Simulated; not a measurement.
# BaS, r2SCANh: a self-consistent calculation at fixed positions

Program: an electronic-structure code (development build), plane waves with its own PAW datasets. The cell is a known structure type with other elements put in, then strained and with its atoms displaced. It was generated, and needn't be a real material.

## Input

Lengths are in Å, energies in eV and positions fractional. Keys for the starting density, mixing and convergence are left out.

```yaml
crystal:
  lattice:
    - [-0.003696, 3.386864, 3.396169]
    - [3.314628, 0.071078, 3.321396]
    - [3.276174, 3.273637, 0.109531]
  atoms:
    - { symbol: Ba, position: [0.98772, 0.011357, 0.991677] }
    - { symbol: S, position: [0.494213, 0.494701, 0.518323] }
kpoints:
  mp_grid: { grid: [2, 2, 2], shift: [0, 0, 0] }
magnetization:
  spin_polarized: false
scf:
  occupations: { method: fermi_dirac, width: 0.1445 }
hamiltonian:
  pseudopotentials: { kind: paw }
  xc: r2scanh
basis:
  ecutwfc: 500
```

## Result

The hybrid ran on the mesh above. Its free energy and density were then corrected to a 5×5×5 mesh, by adding the change that an r2SCAN run showed between the two meshes.

- Free energy: -6875.0824 eV per cell, -3437.5412 eV per atom (its zero depends on the PAW datasets)
- Valence electrons: 16
- k-points at the start of the run: 8
- Spin: not polarised

Electrons near each atom are the smooth valence density's integral over a sphere (radii in Å: Ba 1.40, S 1.32). The spheres may overlap, only waves up to 11 Å⁻¹ are summed, and the values aren't ionic charges.

| Atom | Electrons |
|---|---|
| Ba 1 | 7.31 |
| S 2 | 5.30 |

Long-wave Fourier components of the smooth valence density, as its integral over the cell times exp(-iG·r), in electrons:

| h k l | d, Å | Re | Im |
|---|---|---|---|
| 1 0 0 | 3.882 | 1.07 | 0.24 |
| 1 1 1 | 3.876 | 1.08 | 0.47 |
| 0 1 0 | 3.766 | 1.05 | -0.47 |
| 0 0 1 | 3.708 | 1.06 | 0.67 |
| 1 1 0 | 3.300 | 7.19 | 0.25 |
| 0 1 1 | 3.297 | 7.18 | -0.34 |
| 1 0 1 | 3.291 | 7.13 | 0.26 |
| 2 1 1 | 2.398 | 3.52 | 0.26 |
| 1 2 1 | 2.345 | 3.29 | -0.04 |
| 1 -1 0 | 2.345 | 3.27 | 0.28 |
| 1 0 -1 | 2.320 | 3.15 | 0.25 |
| 1 1 2 | 2.314 | 3.12 | -0.02 |
| 0 1 -1 | 2.268 | 2.90 | -0.02 |
| 2 2 1 | 2.024 | 0.32 | 0.05 |

This state isn't known to be the ground state.
